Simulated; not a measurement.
# Pd2Sn2, a composed functional: a self-consistent calculation at fixed positions

Program: an electronic-structure code (development build), plane waves with its own PAW datasets. The cell is a known structure type with other elements put in, then strained and with its atoms displaced. It was generated, and needn't be a real material.

## Input

Lengths are in Å, energies in eV and positions fractional. Keys for the starting density, mixing and convergence are left out.

```yaml
crystal:
  lattice:
    - [2.229496, 3.94161, 0.0206]
    - [-2.054878, 3.840795, 0.013309]
    - [0.009333, 0.025059, 5.426384]
  atoms:
    - { symbol: Pd, position: [0.049171, 0.057903, 0.02966] }
    - { symbol: Pd, position: [0.970394, 0.035361, 0.550342] }
    - { symbol: Sn, position: [0.286087, 0.316398, 0.248828] }
    - { symbol: Sn, position: [0.600252, 0.668987, 0.748037] }
kpoints:
  mp_grid: { grid: [5, 5, 4], shift: [0.0, 0.5, 0.0] }
magnetization:
  spin_polarized: false
scf:
  occupations: { method: methfessel_paxton, width: 0.0423 }
  lower_state_search: "off"
hamiltonian:
  pseudopotentials: { kind: paw }
  xc: { exchange: pbe, correlation: vwn5 }
basis:
  ecutwfc: 420
```

## Result

- Free energy: -26213.9343 eV per cell, -6553.4836 eV per atom (its zero depends on the PAW datasets)
- Energy extrapolated to zero smearing: -26213.9342 eV per cell
- Valence electrons: 64
- k-points at the start of the run: 51
- Spin: not polarised

Electrons near each atom are the smooth valence density's integral over a sphere (radii in Å: Pd 1.40, Sn 1.40). The spheres may overlap, only waves up to 11 Å⁻¹ are summed, and the values aren't ionic charges.

| Atom | Electrons |
|---|---|
| Pd 1 | 17.58 |
| Pd 2 | 17.40 |
| Sn 3 | 12.37 |
| Sn 4 | 12.31 |

Long-wave Fourier components of the smooth valence density, as its integral over the cell times exp(-iG·r), in electrons:

| h k l | d, Å | Re | Im |
|---|---|---|---|
| 0 0 1 | 5.426 | 0.44 | 1.97 |
| 1 1 0 | 3.888 | 15.5 | -13.0 |
| 1 0 0 | 3.825 | 16.4 | -5.41 |
| 0 1 0 | 3.679 | 17.1 | -8.14 |
| 1 1 1 | 3.174 | 10.0 | 0.83 |
| 1 1 -1 | 3.147 | -14.5 | -14.7 |
| 1 0 1 | 3.137 | -14.5 | -9.25 |
| 1 0 -1 | 3.116 | 14.6 | -2.56 |
| 0 1 1 | 3.047 | -14.8 | -0.94 |
| 0 1 -1 | 3.043 | 14.6 | -2.69 |
| 0 0 2 | 2.713 | 3.72 | -10.6 |
| 2 1 0 | 2.264 | 22.3 | 2.39 |
| 1 1 2 | 2.234 | 16.5 | -10.4 |
| 1 0 2 | 2.220 | 20.6 | -6.73 |

This state isn't known to be the ground state.
